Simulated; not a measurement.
# P4Eu4Au4, LDA +U: a self-consistent calculation at fixed positions

Program: an electronic-structure code (development build), plane waves with its own PAW datasets. The cell matches entry 7209386 of the Crystallography Open Database, at 1.012 times its volume per atom.

## Input

Lengths are in Å, energies in eV and positions fractional. Keys for the starting density, mixing and convergence are left out.

```yaml
crystal:
  lattice:
    - [4.33067599, 0.0, 8.2918438]
    - [-2.16533799, 3.75047786, 0.0]
    - [4.33067599, 0.0, -8.2918438]
  atoms:
    - { symbol: P, position: [0.29165, 0.6667, 0.04165] }
    - { symbol: P, position: [0.79165, 0.6667, 0.54165] }
    - { symbol: P, position: [0.2083, 0.3333, 0.4583] }
    - { symbol: P, position: [0.7083, 0.3333, 0.9583] }
    - { symbol: Eu, position: [0.0, 0.0, 0.0], spin: 7.0 }
    - { symbol: Eu, position: [0.5, 0.0, 0.5], spin: 7.0 }
    - { symbol: Eu, position: [0.25, 0.0, 0.75], spin: 7.0 }
    - { symbol: Eu, position: [0.75, 0.0, 0.25], spin: 7.0 }
    - { symbol: Au, position: [0.04165, 0.6667, 0.29165] }
    - { symbol: Au, position: [0.54165, 0.6667, 0.79165] }
    - { symbol: Au, position: [0.4583, 0.3333, 0.2083] }
    - { symbol: Au, position: [0.9583, 0.3333, 0.7083] }
kpoints:
  mp_grid: { grid: [3, 5, 3], shift: [0.0, 0.5, 0.0] }
magnetization:
  spin_polarized: true
scf:
  occupations: { method: fermi_dirac }
  lower_state_search: "off"
hamiltonian:
  pseudopotentials: { kind: paw }
  xc: lda
  hubbard:
    projectors: all-electron-ortho-atomic
    sites: [{ species: Eu, l: f, u_eff: 6.03 }]
basis:
  ecutwfc: 420
```

## Result

- Free energy: -88636.6124 eV per cell, -7386.3844 eV per atom (its zero depends on the PAW datasets)
- Energy extrapolated to zero smearing: -88636.5863 eV per cell
- Valence electrons: 164
- k-points at the start of the run: 16
- Spin: collinear
- Total spin moment of the cell: about 28.1 μB

Electrons near each atom are the smooth valence density's integral over a sphere (radii in Å: P 1.39, Eu 1.40, Au 1.40). The spheres may overlap, only waves up to 11 Å⁻¹ are summed, and the values aren't ionic charges. The spin moments are the program's own, from other spheres that don't overlap.

| Atom | Electrons | Spin moment, μB |
|---|---|---|
| P 1 | 4.59 | -0.04 |
| P 2 | 4.59 | -0.04 |
| P 3 | 4.59 | -0.04 |
| P 4 | 4.59 | -0.04 |
| Eu 5 | 14.86 | 6.92 |
| Eu 6 | 14.86 | 6.92 |
| Eu 7 | 14.86 | 6.92 |
| Eu 8 | 14.86 | 6.92 |
| Au 9 | 18.01 | -0.02 |
| Au 10 | 18.01 | -0.02 |
| Au 11 | 18.01 | -0.02 |
| Au 12 | 18.01 | -0.02 |

Long-wave Fourier components of the smooth valence density, as its integral over the cell times exp(-iG·r), in electrons:

| h k l | d, Å | Re | Im |
|---|---|---|---|
| 2 0 -2 | 4.146 | -20.9 | 0.00 |
| 0 1 0 | 3.751 | 13.4 | 0.00 |
| 1 0 1 | 3.751 | 13.3 | -0.01 |
| 1 -1 1 | 3.751 | 13.4 | -0.01 |
| 1 -1 -1 | 3.417 | 37.0 | 0.00 |
| 1 1 -1 | 3.417 | -37.0 | 0.00 |
| 0 0 2 | 3.417 | -37.0 | -0.01 |
| 2 0 0 | 3.417 | 37.0 | 0.01 |
| 0 1 -2 | 3.417 | 37.0 | -0.01 |
| 2 -1 0 | 3.417 | -37.0 | -0.01 |
| 2 1 -2 | 2.781 | 61.2 | 0.00 |
| 2 -1 -2 | 2.781 | 61.2 | 0.00 |
| 1 0 -3 | 2.781 | 61.2 | -0.01 |
| 3 0 -1 | 2.781 | 61.2 | 0.01 |

This state isn't known to be the ground state.
